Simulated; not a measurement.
# MgSnNi2, a composed functional: a self-consistent calculation at fixed positions

Program: an electronic-structure code (development build), plane waves with its own PAW datasets. The cell is strained, with displaced atoms. It was generated, and needn't be a real material.

## Input

Lengths are in Å, energies in eV and positions fractional. Keys for the starting density, mixing and convergence are left out.

```yaml
crystal:
  lattice:
    - [0.126289, 3.106086, 3.286648]
    - [3.206937, 0.133869, 3.279069]
    - [3.096608, 2.988177, 0.244198]
  atoms:
    - { symbol: Mg, position: [0.521758, 0.515196, 0.497102] }
    - { symbol: Sn, position: [0.981907, 0.029041, 0.995458] }
    - { symbol: Ni, position: [0.236779, 0.250404, 0.277295] }
    - { symbol: Ni, position: [0.743293, 0.731915, 0.727695] }
kpoints:
  mp_grid: { grid: [5, 5, 5], shift: [0.0, 0.5, 0.5] }
magnetization:
  spin_polarized: false
scf:
  occupations: { method: fermi_dirac }
  lower_state_search: "off"
hamiltonian:
  pseudopotentials: { kind: paw }
  xc: { exchange: r2scan, correlation: pbe }
basis:
  ecutwfc: 500
```

## Result

- Free energy: -19654.4477 eV per cell, -4913.6119 eV per atom (its zero depends on the PAW datasets)
- Energy extrapolated to zero smearing: -19654.4168 eV per cell
- Valence electrons: 60
- k-points at the start of the run: 63
- Spin: not polarised

Electrons near each atom are the smooth valence density's integral over a sphere (radii in Å: Mg 1.40, Sn 1.40, Ni 1.38). The spheres may overlap, only waves up to 11 Å⁻¹ are summed, and the values aren't ionic charges.

| Atom | Electrons |
|---|---|
| Mg 1 | 9.29 |
| Sn 2 | 12.54 |
| Ni 3 | 17.77 |
| Ni 4 | 17.79 |

Long-wave Fourier components of the smooth valence density, as its integral over the cell times exp(-iG·r), in electrons:

| h k l | d, Å | Re | Im |
|---|---|---|---|
| 1 1 1 | 3.738 | 7.76 | 1.88 |
| 1 0 0 | 3.548 | 2.28 | 2.15 |
| 0 1 0 | 3.527 | -0.19 | -1.04 |
| 0 0 1 | 3.369 | -3.04 | 0.19 |
| 1 1 0 | 3.146 | -12.2 | -5.61 |
| 0 1 1 | 3.082 | -11.6 | -2.94 |
| 1 0 1 | 2.973 | -11.9 | -0.96 |
| 1 2 1 | 2.289 | 34.2 | 0.31 |
| 2 1 1 | 2.255 | 34.2 | 2.07 |
| 1 1 2 | 2.140 | 32.2 | 0.57 |
| 1 -1 0 | 2.139 | 33.5 | 1.55 |
| 1 0 -1 | 2.123 | 33.1 | 1.26 |
| 0 1 -1 | 2.078 | 32.6 | -0.26 |
| 2 2 1 | 1.972 | -4.67 | 0.85 |

This state isn't known to be the ground state.
